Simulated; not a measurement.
# LuSb, a composed functional: a self-consistent calculation at fixed positions

Program: an electronic-structure code (development build), plane waves with its own PAW datasets. The cell is a known structure type with other elements put in, at an estimated volume. It was generated, and needn't be a real material.

## Input

Lengths are in Å, energies in eV and positions fractional. Keys for the starting density, mixing and convergence are left out.

```yaml
crystal:
  lattice:
    - [0.0, 3.127945, 3.127945]
    - [3.127945, 0.0, 3.127945]
    - [3.127945, 3.127945, 0.0]
  atoms:
    - { symbol: Lu, position: [0.0, 0.0, 0.0] }
    - { symbol: Sb, position: [0.5, 0.5, 0.5] }
kpoints:
  mp_grid: { grid: [5, 5, 5], shift: [0.0, 0.0, 0.0] }
magnetization:
  spin_polarized: false
scf:
  occupations: { method: fermi_dirac }
  lower_state_search: "off"
hamiltonian:
  pseudopotentials: { kind: paw }
  xc: { exchange: { rpw86: 0.8, rpbe: 0.2 }, correlation: lda }
basis:
  ecutwfc: 420
```

## Result

- Free energy: -21460.7065 eV per cell, -10730.3532 eV per atom (its zero depends on the PAW datasets)
- Energy extrapolated to zero smearing: -21460.7025 eV per cell
- Valence electrons: 40
- k-points at the start of the run: 10
- Spin: not polarised

Electrons near each atom are the smooth valence density's integral over a sphere (radii in Å: Lu 1.40, Sb 1.40). The spheres may overlap, only waves up to 11 Å⁻¹ are summed, and the values aren't ionic charges.

| Atom | Electrons |
|---|---|
| Lu 1 | 22.75 |
| Sb 2 | 13.36 |

Long-wave Fourier components of the smooth valence density, as its integral over the cell times exp(-iG·r), in electrons:

| h k l | d, Å | Re | Im |
|---|---|---|---|
| 0 0 1 | 3.612 | 8.49 | 0.00 |
| 0 1 0 | 3.612 | 8.49 | 0.00 |
| 1 0 0 | 3.612 | 8.49 | 0.00 |
| 1 1 1 | 3.612 | 8.49 | 0.00 |
| 0 1 1 | 3.128 | 26.8 | 0.00 |
| 1 0 1 | 3.128 | 26.8 | 0.00 |
| 1 1 0 | 3.128 | 26.8 | 0.00 |
| 0 1 -1 | 2.212 | 20.4 | 0.00 |
| 1 0 -1 | 2.212 | 20.4 | 0.00 |
| 1 1 2 | 2.212 | 20.4 | 0.00 |
| 1 2 1 | 2.212 | 20.4 | 0.00 |
| 1 -1 0 | 2.212 | 20.4 | 0.00 |
| 2 1 1 | 2.212 | 20.4 | 0.00 |
| 1 1 -1 | 1.886 | 6.47 | 0.00 |

This state isn't known to be the ground state.
